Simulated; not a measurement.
# EuMg2Li2Si2, PBE: a self-consistent calculation at fixed positions

Program: an electronic-structure code (development build), plane waves with its own PAW datasets. The cell is a known structure type with other elements put in, then strained and with its atoms displaced. It was generated, and needn't be a real material.

## Input

Lengths are in Å, energies in eV and positions fractional. Keys for the starting density, mixing and convergence are left out.

```yaml
crystal:
  lattice:
    - [2.343741, 4.095764, 0.041359]
    - [-2.278889, 4.058322, 0.025278]
    - [-2.270004, 1.413269, 8.620816]
  atoms:
    - { symbol: Eu, position: [0.008105, 0.040562, 0.987243] }
    - { symbol: Mg, position: [0.859666, 0.28773, 0.579036] }
    - { symbol: Mg, position: [0.16394, 0.723303, 0.413822] }
    - { symbol: Li, position: [0.416539, 0.178026, 0.264641] }
    - { symbol: Li, position: [0.52509, 0.877741, 0.712892] }
    - { symbol: Si, position: [0.8035, 0.447177, 0.27918] }
    - { symbol: Si, position: [0.252959, 0.512547, 0.730229] }
kpoints:
  mp_grid: { grid: [5, 5, 2], shift: [0.0, 0.0, 0.5] }
magnetization:
  spin_polarized: false
scf:
  occupations: { method: fermi_dirac }
  lower_state_search: "off"
hamiltonian:
  pseudopotentials: { kind: paw }
  xc: pbe
basis:
  ecutwfc: 420
```

## Result

- Free energy: -14289.8551 eV per cell, -2041.4079 eV per atom (its zero depends on the PAW datasets)
- Energy extrapolated to zero smearing: -14289.3646 eV per cell
- Valence electrons: 51
- k-points at the start of the run: 25
- Spin: not polarised

Electrons near each atom are the smooth valence density's integral over a sphere (radii in Å: Eu 1.40, Mg 1.40, Li 1.40, Si 1.40). The spheres may overlap, only waves up to 11 Å⁻¹ are summed, and the values aren't ionic charges.

| Atom | Electrons |
|---|---|
| Eu 1 | 14.62 |
| Mg 2 | 8.95 |
| Mg 3 | 8.92 |
| Li 4 | 2.72 |
| Li 5 | 2.74 |
| Si 6 | 3.15 |
| Si 7 | 3.12 |

Long-wave Fourier components of the smooth valence density, as its integral over the cell times exp(-iG·r), in electrons:

| h k l | d, Å | Re | Im |
|---|---|---|---|
| 0 0 1 | 8.617 | -2.83 | 0.85 |
| 0 0 2 | 4.308 | 11.8 | 2.04 |
| 1 1 0 | 4.016 | 18.8 | -4.83 |
| 1 0 0 | 4.009 | 17.7 | -2.15 |
| 0 1 1 | 3.948 | 18.0 | -1.76 |
| 1 1 1 | 3.906 | 6.71 | -1.74 |
| 1 0 -1 | 3.848 | 8.14 | -0.54 |
| 0 1 0 | 3.813 | 6.71 | -3.74 |
| 1 0 1 | 3.453 | -0.58 | 0.20 |
| 1 1 -1 | 3.422 | -2.97 | -2.10 |
| 0 1 2 | 3.401 | -1.70 | -0.88 |
| 1 1 2 | 3.227 | 9.03 | -0.95 |
| 1 0 -2 | 3.166 | 7.34 | -1.32 |
| 0 1 -1 | 3.157 | 8.51 | -3.57 |

This state isn't known to be the ground state.
